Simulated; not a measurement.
# Sr2H2Ge2Ga2, a composed functional: a self-consistent calculation at fixed positions

Program: an electronic-structure code (development build), plane waves with its own PAW datasets. The cell is strained, with displaced atoms. It was generated, and needn't be a real material.

## Input

Lengths are in Å, energies in eV and positions fractional. Keys for the starting density, mixing and convergence are left out.

```yaml
crystal:
  lattice:
    - [6.363069, 3.67612, 0.01134]
    - [-2.117175, 3.669455, 0.003236]
    - [0.004769, 0.007151, 5.021122]
  atoms:
    - { symbol: Sr, position: [0.987649, 0.00087, 0.00141] }
    - { symbol: Sr, position: [0.507931, 0.524418, 0.987402] }
    - { symbol: H, position: [0.334685, 0.99595, 0.933414] }
    - { symbol: H, position: [0.841735, 0.506513, 0.88948] }
    - { symbol: Ge, position: [0.162173, 0.500152, 0.435039] }
    - { symbol: Ge, position: [0.665639, 0.015541, 0.41108] }
    - { symbol: Ga, position: [0.32481, 0.97058, 0.566553] }
    - { symbol: Ga, position: [0.833716, 0.526947, 0.555251] }
kpoints:
  mp_grid: { grid: [3, 4, 4], shift: [0.0, 0.0, 0.0] }
magnetization:
  spin_polarized: false
scf:
  occupations: { method: tetrahedron }
  lower_state_search: "off"
hamiltonian:
  pseudopotentials: { kind: paw }
  xc: { exchange: r2scan, correlation: pbe }
basis:
  ecutwfc: 500
```

## Result

- Free energy: -23330.1488 eV per cell, -2916.2686 eV per atom (its zero depends on the PAW datasets)
- Valence electrons: 76
- k-points at the start of the run: 26
- Spin: not polarised

Electrons near each atom are the smooth valence density's integral over a sphere (radii in Å: Sr 1.40, H 0.66, Ge 1.40, Ga 1.40). The spheres may overlap, only waves up to 11 Å⁻¹ are summed, and the values aren't ionic charges.

| Atom | Electrons |
|---|---|
| Sr 1 | 8.05 |
| Sr 2 | 8.06 |
| H 3 | 0.67 |
| H 4 | 0.71 |
| Ge 5 | 13.11 |
| Ge 6 | 13.08 |
| Ga 7 | 12.13 |
| Ga 8 | 12.25 |

Long-wave Fourier components of the smooth valence density, as its integral over the cell times exp(-iG·r), in electrons:

| h k l | d, Å | Re | Im |
|---|---|---|---|
| 1 0 0 | 7.349 | 0.86 | 0.86 |
| 0 0 1 | 5.021 | -26.3 | -1.48 |
| 0 1 0 | 4.236 | -0.01 | 3.63 |
| 1 0 1 | 4.152 | 0.64 | 1.35 |
| 1 0 -1 | 4.140 | -3.15 | 1.13 |
| 2 0 0 | 3.674 | -10.6 | -0.60 |
| 1 1 0 | 3.671 | -9.22 | -0.31 |
| 1 -1 0 | 3.669 | -11.3 | 0.36 |
| 0 1 1 | 3.240 | -0.63 | -2.81 |
| 0 1 -1 | 3.236 | 3.08 | -0.13 |
| 2 0 1 | 2.970 | 11.3 | 2.90 |
| 1 1 1 | 2.967 | 38.7 | -1.06 |
| 1 -1 1 | 2.963 | 39.6 | 1.83 |
| 1 -1 -1 | 2.962 | 11.9 | -1.50 |

This state isn't known to be the ground state.
